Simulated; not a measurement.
# CsI3Sn, a composed functional: a self-consistent calculation at fixed positions

Program: an electronic-structure code (development build), plane waves with its own PAW datasets. The cell is strained, with displaced atoms. It was generated, and needn't be a real material.

## Input

Lengths are in Å, energies in eV and positions fractional. Keys for the starting density, mixing and convergence are left out.

```yaml
crystal:
  lattice:
    - [6.123908, -0.010766, -0.123515]
    - [-0.010766, 6.19785, -0.025164]
    - [-0.123515, -0.025164, 6.12193]
  atoms:
    - { symbol: Cs, position: [0.969724, 0.954087, 0.071741] }
    - { symbol: I, position: [0.959303, 0.471362, 0.423892] }
    - { symbol: I, position: [0.497822, 0.979444, 0.519026] }
    - { symbol: I, position: [0.502361, 0.4356, 0.975705] }
    - { symbol: Sn, position: [0.487105, 0.45218, 0.520661] }
kpoints:
  mp_grid: { grid: [3, 3, 3], shift: [0.0, 0.0, 0.5] }
magnetization:
  spin_polarized: false
scf:
  occupations: { method: fermi_dirac }
  lower_state_search: "off"
hamiltonian:
  pseudopotentials: { kind: paw }
  xc: { exchange: { rpw86: 0.46, b88: 0.54 }, correlation: pbe }
basis:
  ecutwfc: 420
```

## Result

- Free energy: -34417.7485 eV per cell, -6883.5497 eV per atom (its zero depends on the PAW datasets)
- Energy extrapolated to zero smearing: -34417.7484 eV per cell
- Valence electrons: 74
- k-points at the start of the run: 14
- Spin: not polarised

Electrons near each atom are the smooth valence density's integral over a sphere (radii in Å: Cs 1.40, I 1.40, Sn 1.40). The spheres may overlap, only waves up to 11 Å⁻¹ are summed, and the values aren't ionic charges.

| Atom | Electrons |
|---|---|
| Cs 1 | 6.67 |
| I 2 | 15.12 |
| I 3 | 15.11 |
| I 4 | 15.14 |
| Sn 5 | 12.11 |

Long-wave Fourier components of the smooth valence density, as its integral over the cell times exp(-iG·r), in electrons:

| h k l | d, Å | Re | Im |
|---|---|---|---|
| 0 1 0 | 6.198 | -18.6 | -8.22 |
| 1 0 0 | 6.120 | -20.6 | 4.04 |
| 0 0 1 | 6.118 | -19.1 | -4.16 |
| 1 0 -1 | 4.417 | 1.54 | 12.1 |
| 0 1 -1 | 4.372 | 0.34 | -2.55 |
| 1 -1 0 | 4.363 | 1.08 | -7.51 |
| 1 1 0 | 4.347 | 1.41 | 3.78 |
| 0 1 1 | 4.336 | 1.42 | 1.85 |
| 1 0 1 | 4.242 | 5.46 | -13.5 |
| 1 1 -1 | 3.603 | 28.6 | 3.98 |
| 1 -1 -1 | 3.591 | 26.7 | -8.58 |
| 1 -1 1 | 3.514 | 26.7 | 1.40 |
| 1 1 1 | 3.487 | 23.2 | 13.0 |
| 0 2 0 | 3.099 | 36.5 | 20.2 |

This state isn't known to be the ground state.
